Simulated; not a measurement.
# Sr2Ag2H2, PBE: a self-consistent calculation at fixed positions

Program: an electronic-structure code (development build), plane waves with its own PAW datasets. The cell is a known structure type with other elements put in, at an estimated volume. It was generated, and needn't be a real material.

## Input

Lengths are in Å, energies in eV and positions fractional. Keys for the starting density, mixing and convergence are left out.

```yaml
crystal:
  lattice:
    - [4.356442, 0.0, 0.0]
    - [-2.178221, 3.77279, 0.0]
    - [0.0, 0.0, 7.576421]
  atoms:
    - { symbol: Sr, position: [0.0, 0.0, 0.0] }
    - { symbol: Sr, position: [0.0, 0.0, 0.5] }
    - { symbol: Ag, position: [0.3333, 0.6667, 0.25] }
    - { symbol: Ag, position: [0.6666, 0.3333, 0.75] }
    - { symbol: H, position: [0.3333, 0.6667, 0.75] }
    - { symbol: H, position: [0.6666, 0.3333, 0.25] }
kpoints:
  mp_grid: { grid: [5, 5, 3], shift: [0.0, 0.0, 0.5] }
magnetization:
  spin_polarized: false
scf:
  occupations: { method: fermi_dirac, width: 0.0453 }
  lower_state_search: "off"
hamiltonian:
  pseudopotentials: { kind: paw }
  xc: pbe
basis:
  ecutwfc: 420
```

## Result

- Free energy: -22300.8419 eV per cell, -3716.8070 eV per atom (its zero depends on the PAW datasets)
- Energy extrapolated to zero smearing: -22300.8271 eV per cell
- Valence electrons: 60
- k-points at the start of the run: 18
- Spin: not polarised

Electrons near each atom are the smooth valence density's integral over a sphere (radii in Å: Sr 1.40, Ag 1.40, H 0.66). The spheres may overlap, only waves up to 11 Å⁻¹ are summed, and the values aren't ionic charges.

| Atom | Electrons |
|---|---|
| Sr 1 | 8.06 |
| Sr 2 | 8.06 |
| Ag 3 | 18.09 |
| Ag 4 | 18.09 |
| H 5 | 0.52 |
| H 6 | 0.52 |

Long-wave Fourier components of the smooth valence density, as its integral over the cell times exp(-iG·r), in electrons:

| h k l | d, Å | Re | Im |
|---|---|---|---|
| 0 0 2 | 3.788 | -19.1 | 0.00 |
| 0 1 0 | 3.773 | -3.78 | 0.00 |
| 1 0 0 | 3.773 | -3.79 | 0.00 |
| 1 -1 0 | 3.773 | -3.79 | 0.00 |
| 0 1 1 | 3.377 | 22.4 | 0.00 |
| 0 1 -1 | 3.377 | -22.4 | 0.00 |
| 1 0 1 | 3.377 | -22.4 | -0.01 |
| 1 0 -1 | 3.377 | 22.4 | 0.01 |
| 1 -1 1 | 3.377 | 22.4 | 0.01 |
| 1 -1 -1 | 3.377 | -22.4 | -0.01 |
| 0 1 2 | 2.673 | 20.1 | 0.00 |
| 0 1 -2 | 2.673 | 20.1 | 0.00 |
| 1 0 2 | 2.673 | 20.1 | 0.00 |
| 1 0 -2 | 2.673 | 20.1 | 0.00 |

This state isn't known to be the ground state.
